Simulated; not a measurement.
# AgFeO2, PBE +U: a self-consistent calculation at fixed positions

Program: an electronic-structure code (development build), plane waves with its own PAW datasets. The cell is a crystal's, with a point defect. It was generated, and needn't be a real material.

## Input

Lengths are in Å, energies in eV and positions fractional. Keys for the starting density, mixing and convergence are left out.

```yaml
crystal:
  lattice:
    - [3.096329, 0.028721, 0.031537]
    - [-1.523291, 2.666624, 0.022366]
    - [-1.475571, 0.969081, 6.09319]
  atoms:
    - { symbol: Ag, position: [0.987726, 0.003955, 0.9943] }
    - { symbol: Fe, position: [0.097668, 0.854983, 0.349721] }
    - { symbol: O, position: [0.885301, 0.087576, 0.662816] }
    - { symbol: O, position: [0.488782, 0.528177, 0.492146] }
kpoints:
  mp_grid: { grid: [7, 7, 3], shift: [0.5, 0.5, 0.5] }
magnetization:
  spin_polarized: true
scf:
  occupations: { method: cold, width: 0.0661 }
hamiltonian:
  pseudopotentials: { kind: paw }
  xc: pbe
  hubbard:
    projectors: atomic
    sites: [{ species: Fe, l: d, u: 6.74, j: 0.97 }]
basis:
  ecutwfc: 420
```

## Result

- Free energy: -13195.5965 eV per cell, -3298.8991 eV per atom (its zero depends on the PAW datasets)
- Energy extrapolated to zero smearing: -13195.5966 eV per cell
- Valence electrons: 47
- k-points at the start of the run: 74
- Spin: collinear
- Total spin moment of the cell: about 2.7 μB

Electrons near each atom are the smooth valence density's integral over a sphere (radii in Å: Ag 1.40, Fe 1.40, O 0.95). The spheres may overlap, only waves up to 11 Å⁻¹ are summed, and the values aren't ionic charges. The spin moments are the program's own, from other spheres that don't overlap.

| Atom | Electrons | Spin moment, μB |
|---|---|---|
| Ag 1 | 18.31 | 0.02 |
| Fe 2 | 15.98 | 3.11 |
| O 3 | 5.39 | -0.77 |
| O 4 | 5.60 | -0.11 |

Eigenvalues of the Hubbard occupation matrices (spin up; spin down):

- Fe 2 3d: 0.97 0.98 0.98 1.00 1.00; 0.07 0.08 0.25 0.27 0.91

Long-wave Fourier components of the smooth valence density, as its integral over the cell times exp(-iG·r), in electrons:

| h k l | d, Å | Re | Im |
|---|---|---|---|
| 0 0 1 | 6.093 | 0.05 | -6.58 |
| 0 0 2 | 3.047 | 11.5 | 8.10 |
| 1 0 0 | 2.685 | 19.1 | -2.87 |
| 0 1 0 | 2.641 | 17.2 | 6.66 |
| 1 -1 -1 | 2.631 | 18.2 | 3.57 |
| 0 1 1 | 2.592 | 18.1 | -6.39 |
| 1 0 -1 | 2.569 | 15.6 | 7.05 |
| 1 -1 0 | 2.556 | 16.3 | -4.57 |
| 1 0 1 | 2.359 | 1.15 | -0.55 |
| 1 -1 -2 | 2.296 | 0.81 | 2.81 |
| 0 1 -1 | 2.283 | 0.76 | -2.60 |
| 0 1 2 | 2.192 | -5.43 | 1.91 |
| 1 -1 1 | 2.154 | -4.57 | 4.35 |
| 1 0 -2 | 2.140 | -4.31 | -3.91 |

This state isn't known to be the ground state.
